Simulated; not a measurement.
# Br8PdGa2Rh, a composed functional: a self-consistent calculation at fixed positions

Program: an electronic-structure code (development build), plane waves with its own PAW datasets. The cell is a crystal's, with a point defect. It was generated, and needn't be a real material.

## Input

Lengths are in Å, energies in eV and positions fractional. Keys for the starting density, mixing and convergence are left out.

```yaml
crystal:
  lattice:
    - [6.58747, 4.200995, -0.002219]
    - [6.582555, -4.193284, -0.001452]
    - [0.586596, 0.001025, -7.488151]
  atoms:
    - { symbol: Br, position: [0.335418, 0.887231, 0.855494] }
    - { symbol: Br, position: [0.089032, 0.712537, 0.164095] }
    - { symbol: Br, position: [0.649149, 0.117192, 0.154458] }
    - { symbol: Br, position: [0.907429, 0.342528, 0.854716] }
    - { symbol: Br, position: [0.368392, 0.394347, 0.704675] }
    - { symbol: Br, position: [0.646379, 0.611096, 0.303509] }
    - { symbol: Pd, position: [0.005398, 0.994929, 0.990697] }
    - { symbol: Br, position: [0.180666, 0.168359, 0.381446] }
    - { symbol: Br, position: [0.837501, 0.84809, 0.617771] }
    - { symbol: Ga, position: [0.18875, 0.215779, 0.683436] }
    - { symbol: Ga, position: [0.76824, 0.804865, 0.348855] }
    - { symbol: Rh, position: [0.11646, 0.859005, 0.45911] }
kpoints:
  mp_grid: { grid: [3, 3, 3], shift: [0.0, 0.0, 0.0] }
magnetization:
  spin_polarized: false
scf:
  occupations: { method: fermi_dirac }
  lower_state_search: "off"
hamiltonian:
  pseudopotentials: { kind: paw }
  xc: { exchange: slater, correlation: vwn5 }
total_charge: -1
basis:
  ecutwfc: 420
```

## Result

- Free energy: -42091.0801 eV per cell, -3507.5900 eV per atom (its zero depends on the PAW datasets)
- Energy extrapolated to zero smearing: -42090.9051 eV per cell
- Valence electrons: 118
- k-points at the start of the run: 14
- Spin: not polarised

Electrons near each atom are the smooth valence density's integral over a sphere (radii in Å: Br 1.40, Pd 1.40, Ga 1.40, Rh 1.40). The spheres may overlap, only waves up to 11 Å⁻¹ are summed, and the values aren't ionic charges.

| Atom | Electrons |
|---|---|
| Br 1 | 6.07 |
| Br 2 | 6.20 |
| Br 3 | 6.02 |
| Br 4 | 6.10 |
| Br 5 | 6.04 |
| Br 6 | 6.17 |
| Pd 7 | 17.30 |
| Br 8 | 6.08 |
| Br 9 | 6.22 |
| Ga 10 | 12.14 |
| Ga 11 | 12.36 |
| Rh 12 | 16.06 |

Long-wave Fourier components of the smooth valence density, as its integral over the cell times exp(-iG·r), in electrons:

| h k l | d, Å | Re | Im |
|---|---|---|---|
| 0 0 1 | 7.488 | -9.02 | -2.36 |
| 1 0 0 | 7.076 | 35.2 | -10.4 |
| 0 1 0 | 7.069 | 34.3 | 12.6 |
| 1 1 0 | 6.565 | 9.31 | 1.39 |
| 1 0 1 | 5.255 | 22.4 | 7.38 |
| 0 1 1 | 5.252 | 27.9 | -15.5 |
| 1 1 1 | 5.140 | 27.2 | -6.37 |
| 1 0 -1 | 5.037 | -17.1 | 5.40 |
| 0 1 -1 | 5.036 | -19.4 | -8.30 |
| 1 1 -1 | 4.755 | 5.09 | -0.63 |
| 1 -1 0 | 4.197 | 35.7 | -12.2 |
| 2 1 0 | 3.883 | 6.94 | -11.2 |
| 1 2 0 | 3.879 | 1.58 | 14.9 |
| 0 0 2 | 3.744 | 3.48 | 10.6 |

This state isn't known to be the ground state.
